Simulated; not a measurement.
# PrB2Co3, a composed functional: a self-consistent calculation at fixed positions

Program: an electronic-structure code (development build), plane waves with its own PAW datasets. The cell is a known structure type with other elements put in, at an estimated volume. It was generated, and needn't be a real material.

## Input

Lengths are in Å, energies in eV and positions fractional. Keys for the starting density, mixing and convergence are left out.

```yaml
crystal:
  lattice:
    - [5.070858, 0.0, 0.0]
    - [-2.535429, 4.391492, 0.0]
    - [0.0, 0.0, 3.103459]
  atoms:
    - { symbol: Pr, position: [0.0, 0.0, 0.0] }
    - { symbol: B, position: [0.3333, 0.6667, 0.0] }
    - { symbol: B, position: [0.6666, 0.3333, 0.0] }
    - { symbol: Co, position: [0.5, 0.0, 0.5] }
    - { symbol: Co, position: [0.5, 0.5, 0.5] }
    - { symbol: Co, position: [0.0, 0.5, 0.5] }
kpoints:
  mp_grid: { grid: [4, 4, 6], shift: [0.0, 0.0, 0.5] }
magnetization:
  spin_polarized: false
scf:
  occupations: { method: fermi_dirac }
  lower_state_search: "off"
hamiltonian:
  pseudopotentials: { kind: paw }
  xc: { exchange: r2scan, correlation: pbe }
basis:
  ecutwfc: 500
```

## Result

- Free energy: -22654.6174 eV per cell, -3775.7696 eV per atom (its zero depends on the PAW datasets)
- Energy extrapolated to zero smearing: -22654.4957 eV per cell
- Valence electrons: 70
- k-points at the start of the run: 21
- Spin: not polarised

Electrons near each atom are the smooth valence density's integral over a sphere (radii in Å: Pr 1.40, B 1.15, Co 1.39). The spheres may overlap, only waves up to 11 Å⁻¹ are summed, and the values aren't ionic charges.

| Atom | Electrons |
|---|---|
| Pr 1 | 10.51 |
| B 2 | 2.87 |
| B 3 | 2.87 |
| Co 4 | 17.22 |
| Co 5 | 17.22 |
| Co 6 | 17.22 |

Long-wave Fourier components of the smooth valence density, as its integral over the cell times exp(-iG·r), in electrons:

| h k l | d, Å | Re | Im |
|---|---|---|---|
| 0 1 0 | 4.391 | -8.28 | 0.00 |
| 1 0 0 | 4.391 | -8.28 | 0.00 |
| 1 -1 0 | 4.391 | -8.28 | 0.00 |
| 0 0 1 | 3.103 | -29.8 | 0.00 |
| 1 1 0 | 2.535 | -5.42 | 0.00 |
| 1 -2 0 | 2.535 | -5.42 | 0.00 |
| 2 -1 0 | 2.535 | -5.42 | 0.00 |
| 0 1 1 | 2.534 | 14.6 | 0.00 |
| 0 1 -1 | 2.534 | 14.6 | 0.00 |
| 1 0 1 | 2.534 | 14.6 | 0.00 |
| 1 0 -1 | 2.534 | 14.6 | 0.00 |
| 1 -1 1 | 2.534 | 14.6 | 0.00 |
| 1 -1 -1 | 2.534 | 14.6 | 0.00 |
| 0 2 0 | 2.196 | 33.2 | 0.00 |

This state isn't known to be the ground state.
